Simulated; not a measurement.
# Co, r2SCAN0: a self-consistent calculation at fixed positions

Program: an electronic-structure code (development build), plane waves with its own PAW datasets. The cell is a known structure type with other elements put in, then strained and with its atoms displaced. It was generated, and needn't be a real material.

## Input

Lengths are in Å, energies in eV and positions fractional. Keys for the starting density, mixing and convergence are left out.

```yaml
crystal:
  lattice:
    - [0.003147, 1.75786, 1.7343]
    - [1.714846, 0.022145, 1.715302]
    - [1.687824, 1.711839, 0.049167]
  atoms:
    - { symbol: Co, position: [0.05548, 0.968197, 0.906163], spin: 3.0 }
kpoints:
  mp_grid: { grid: [9, 9, 9], shift: [0, 0, 0] }
magnetization:
  spin_polarized: true
scf:
  occupations: { method: gaussian, width: 0.0569 }
hamiltonian:
  pseudopotentials: { kind: paw }
  xc: r2scan0
basis:
  ecutwfc: 500
```

## Result

- Free energy: -5128.7379 eV per cell, -5128.7379 eV per atom (its zero depends on the PAW datasets)
- Energy extrapolated to zero smearing: -5128.7379 eV per cell
- Valence electrons: 17
- k-points at the start of the run: 365
- Spin: collinear
- Total spin moment of the cell: about 1.9 μB

Electrons near each atom are the smooth valence density's integral over a sphere (radii in Å: Co 1.39). The spheres may overlap, only waves up to 11 Å⁻¹ are summed, and the values aren't ionic charges. The spin moments are the program's own, from other spheres that don't overlap.

| Atom | Electrons | Spin moment, μB |
|---|---|---|
| Co 1 | 17.33 | 2.06 |

Long-wave Fourier components of the smooth valence density, as its integral over the cell times exp(-iG·r), in electrons:

| h k l | d, Å | Re | Im |
|---|---|---|---|
| 1 1 1 | 2.000 | 8.64 | 4.08 |
| 1 0 0 | 1.995 | 8.96 | -3.25 |
| 0 1 0 | 1.966 | 9.21 | 1.87 |
| 0 0 1 | 1.925 | 7.66 | 5.13 |
| 1 0 1 | 1.723 | 8.03 | 1.97 |
| 0 1 1 | 1.699 | 5.74 | 5.79 |
| 1 1 0 | 1.699 | 8.06 | -1.21 |
| 2 1 1 | 1.235 | 5.36 | 0.50 |
| 1 -1 0 | 1.219 | 4.49 | -2.74 |
| 1 2 1 | 1.213 | 4.18 | 3.12 |
| 1 1 2 | 1.201 | 2.64 | 4.40 |
| 1 0 -1 | 1.191 | 2.98 | -4.07 |
| 0 1 -1 | 1.186 | 4.63 | -1.90 |
| 2 0 1 | 1.050 | 3.87 | -0.42 |

This state isn't known to be the ground state.
